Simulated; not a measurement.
# Hg8I4O4, a composed functional: a self-consistent calculation at fixed positions

Program: an electronic-structure code (development build), plane waves with its own PAW datasets. The cell is a known structure type with other elements put in, at an estimated volume, with no exact symmetry. It was generated, and needn't be a real material.

## Input

Lengths are in Å, energies in eV and positions fractional. Keys for the starting density, mixing and convergence are left out.

```yaml
crystal:
  lattice:
    - [0.10312063, 6.92464552, -0.10350823]
    - [8.64597365, -3.33230989, -0.17500364]
    - [1.50174995, 0.11724479, -6.58053653]
  atoms:
    - { symbol: Hg, position: [0.75387, 0.852833, 0.793294] }
    - { symbol: Hg, position: [0.92798, 0.137262, 0.728197] }
    - { symbol: Hg, position: [0.243951, 0.148148, 0.226064] }
    - { symbol: Hg, position: [0.101751, 0.870849, 0.249338] }
    - { symbol: Hg, position: [0.339888, 0.49295, 0.773659] }
    - { symbol: Hg, position: [0.868646, 0.506649, 0.698461] }
    - { symbol: Hg, position: [0.66534, 0.498864, 0.212746] }
    - { symbol: Hg, position: [0.148495, 0.477704, 0.301345] }
    - { symbol: I, position: [0.461218, 0.240291, 0.67956] }
    - { symbol: I, position: [0.228424, 0.753166, 0.810347] }
    - { symbol: I, position: [0.517577, 0.740006, 0.327599] }
    - { symbol: I, position: [0.788404, 0.243606, 0.178167] }
    - { symbol: O, position: [0.644338, 0.593463, 0.860301] }
    - { symbol: O, position: [0.045668, 0.407255, 0.627945] }
    - { symbol: O, position: [0.334446, 0.399659, 0.151034] }
    - { symbol: O, position: [0.943034, 0.591971, 0.347406] }
kpoints:
  mp_grid: { grid: [3, 2, 3], shift: [0.5, 0.0, 0.0] }
magnetization:
  spin_polarized: false
scf:
  occupations: { method: fermi_dirac }
  lower_state_search: "off"
hamiltonian:
  pseudopotentials: { kind: paw }
  xc: { exchange: { rpw86: 0.35, rpbe: 0.65 }, correlation: lyp }
basis:
  ecutwfc: 420
```

## Result

- Free energy: -143102.0215 eV per cell, -8943.8763 eV per atom (its zero depends on the PAW datasets)
- Energy extrapolated to zero smearing: -143102.0200 eV per cell
- Valence electrons: 252
- k-points at the start of the run: 10
- Spin: not polarised

Electrons near each atom are the smooth valence density's integral over a sphere (radii in Å: Hg 1.40, I 1.40, O 0.95). The spheres may overlap, only waves up to 11 Å⁻¹ are summed, and the values aren't ionic charges.

| Atom | Electrons |
|---|---|
| Hg 1 | 18.63 |
| Hg 2 | 18.61 |
| Hg 3 | 18.70 |
| Hg 4 | 18.61 |
| Hg 5 | 18.59 |
| Hg 6 | 18.86 |
| Hg 7 | 18.61 |
| Hg 8 | 18.84 |
| I 9 | 15.12 |
| I 10 | 15.14 |
| I 11 | 15.14 |
| I 12 | 15.15 |
| O 13 | 5.58 |
| O 14 | 5.75 |
| O 15 | 5.65 |
| O 16 | 5.63 |

Long-wave Fourier components of the smooth valence density, as the integral over the cell of the density times exp(-iG·r), in electrons:

| h k l | d, Å | Re | Im |
|---|---|---|---|
| 0 1 0 | 8.428 | -45.3 | -3.67 |
| 0 0 1 | 6.537 | -1.04 | -0.46 |
| 1 0 0 | 6.452 | 16.0 | -6.02 |
| 1 -1 0 | 6.352 | 14.4 | 3.17 |
| 0 1 1 | 5.923 | 3.16 | 3.35 |
| 1 0 1 | 4.899 | -28.6 | 3.90 |
| 1 -1 -1 | 4.716 | 37.3 | -2.55 |
| 0 1 -1 | 4.640 | 11.8 | 2.01 |
| 1 -1 1 | 4.411 | -13.8 | -2.92 |
| 1 1 0 | 4.410 | 10.1 | -5.51 |
| 1 0 -1 | 4.337 | 12.7 | 3.81 |
| 1 -2 0 | 4.315 | 18.6 | -1.14 |
| 0 2 0 | 4.214 | 6.32 | 1.24 |
| 1 1 1 | 4.079 | -9.74 | -1.04 |

This state isn't known to be the ground state.
